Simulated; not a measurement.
# HCu3, PBE: a self-consistent calculation at fixed positions

Program: an electronic-structure code (development build), plane waves with its own PAW datasets. The cell is a known structure type with other elements put in, at an estimated volume. It was generated, and needn't be a real material.

## Input

Lengths are in Å, energies in eV and positions fractional. Keys for the starting density, mixing and convergence are left out.

```yaml
crystal:
  lattice:
    - [3.6498, 0.0, 0.0]
    - [0.0, 3.6498, 0.0]
    - [0.0, 0.0, 3.6498]
  atoms:
    - { symbol: H, position: [0.0, 0.0, 0.0] }
    - { symbol: Cu, position: [0.0, 0.5, 0.5] }
    - { symbol: Cu, position: [0.5, 0.0, 0.5] }
    - { symbol: Cu, position: [0.5, 0.5, 0.0] }
kpoints:
  mp_grid: { grid: [5, 5, 5], shift: [0.5, 0.5, 0.5] }
magnetization:
  spin_polarized: false
scf:
  occupations: { method: fermi_dirac }
  lower_state_search: "off"
hamiltonian:
  pseudopotentials: { kind: paw }
  xc: pbe
basis:
  ecutwfc: 420
```

## Result

- Free energy: -19889.3956 eV per cell, -4972.3489 eV per atom (its zero depends on the PAW datasets)
- Energy extrapolated to zero smearing: -19889.3827 eV per cell
- Valence electrons: 58
- k-points at the start of the run: 10
- Spin: not polarised

Electrons near each atom are the smooth valence density's integral over a sphere (radii in Å: H 0.66, Cu 1.40). The spheres may overlap, only waves up to 11 Å⁻¹ are summed, and the values aren't ionic charges.

| Atom | Electrons |
|---|---|
| H 1 | 0.43 |
| Cu 2 | 18.47 |
| Cu 3 | 18.47 |
| Cu 4 | 18.47 |

Long-wave Fourier components of the smooth valence density, as its integral over the cell times exp(-iG·r), in electrons:

| h k l | d, Å | Re | Im |
|---|---|---|---|
| 0 0 1 | 3.650 | -15.0 | 0.00 |
| 0 1 0 | 3.650 | -15.0 | 0.00 |
| 1 0 0 | 3.650 | -15.0 | 0.00 |
| 0 1 1 | 2.581 | -12.9 | 0.00 |
| 0 1 -1 | 2.581 | -12.9 | 0.00 |
| 1 0 1 | 2.581 | -12.9 | 0.00 |
| 1 0 -1 | 2.581 | -12.9 | 0.00 |
| 1 1 0 | 2.581 | -12.9 | 0.00 |
| 1 -1 0 | 2.581 | -12.9 | 0.00 |
| 1 1 1 | 2.107 | 35.9 | 0.00 |
| 1 1 -1 | 2.107 | 35.9 | 0.00 |
| 1 -1 1 | 2.107 | 35.9 | 0.00 |
| 1 -1 -1 | 2.107 | 35.9 | 0.00 |
| 0 0 2 | 1.825 | 31.9 | 0.00 |

This state isn't known to be the ground state.
